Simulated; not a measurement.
# SnVFe2, a composed functional: a self-consistent calculation at fixed positions

Program: an electronic-structure code (development build), plane waves with its own PAW datasets. The cell is strained, with displaced atoms. It was generated, and needn't be a real material.

## Input

Lengths are in Å, energies in eV and positions fractional. Keys for the starting density, mixing and convergence are left out.

```yaml
crystal:
  lattice:
    - [-0.005987, 2.963028, 2.945563]
    - [3.000625, 0.00513, 2.934445]
    - [3.039372, 2.990657, -0.033616]
  atoms:
    - { symbol: Sn, position: [0.991024, 0.005726, 0.006685] }
    - { symbol: V, position: [0.511227, 0.492235, 0.492584] }
    - { symbol: Fe, position: [0.234908, 0.250454, 0.250686] }
    - { symbol: Fe, position: [0.754275, 0.767576, 0.754928] }
kpoints:
  mp_grid: { grid: [3, 3, 3], shift: [0, 0, 0] }
magnetization:
  spin_polarized: false
scf:
  occupations: { method: gaussian, width: 0.0112 }
hamiltonian:
  pseudopotentials: { kind: paw }
  xc: { exchange: pbe, correlation: pbe, exx: { coeff: 0.241 } }
basis:
  ecutwfc: 420
```

## Result

The hybrid ran on the mesh above. Its free energy and density were then corrected to a 5×5×5 mesh, by adding the change that a PBE run showed between the two meshes.

- Free energy: -17894.5554 eV per cell, -4473.6388 eV per atom (its zero depends on the PAW datasets)
- Valence electrons: 59
- k-points at the start of the run: 14
- Spin: not polarised

Electrons near each atom are the smooth valence density's integral over a sphere (radii in Å: Sn 1.40, V 1.40, Fe 1.40). The spheres may overlap, only waves up to 11 Å⁻¹ are summed, and the values aren't ionic charges.

| Atom | Electrons |
|---|---|
| Sn 1 | 12.74 |
| V 2 | 12.33 |
| Fe 3 | 16.11 |
| Fe 4 | 16.11 |

Long-wave Fourier components of the smooth valence density, as the integral over the cell of the density times exp(-iG·r), in electrons:

| h k l | d, Å | Re | Im |
|---|---|---|---|
| 0 0 1 | 3.484 | 0.35 | -0.82 |
| 1 0 0 | 3.442 | 1.55 | 1.22 |
| 1 1 1 | 3.432 | -3.17 | -0.30 |
| 0 1 0 | 3.425 | 1.35 | -0.85 |
| 0 1 1 | 3.023 | -6.50 | 1.89 |
| 1 0 1 | 2.974 | -6.55 | -0.46 |
| 1 1 0 | 2.957 | -6.46 | 0.50 |
| 1 1 2 | 2.131 | 29.2 | -0.95 |
| 1 0 -1 | 2.130 | 29.3 | 0.77 |
| 1 -1 0 | 2.108 | 29.0 | 1.40 |
| 0 1 -1 | 2.105 | 29.1 | -0.64 |
| 1 2 1 | 2.098 | 28.6 | -1.55 |
| 2 1 1 | 2.089 | 28.5 | -0.18 |
| 0 1 2 | 1.831 | -1.62 | -1.15 |

This state isn't known to be the ground state. Spin polarisation was switched off, and a magnetic state may lie much lower.
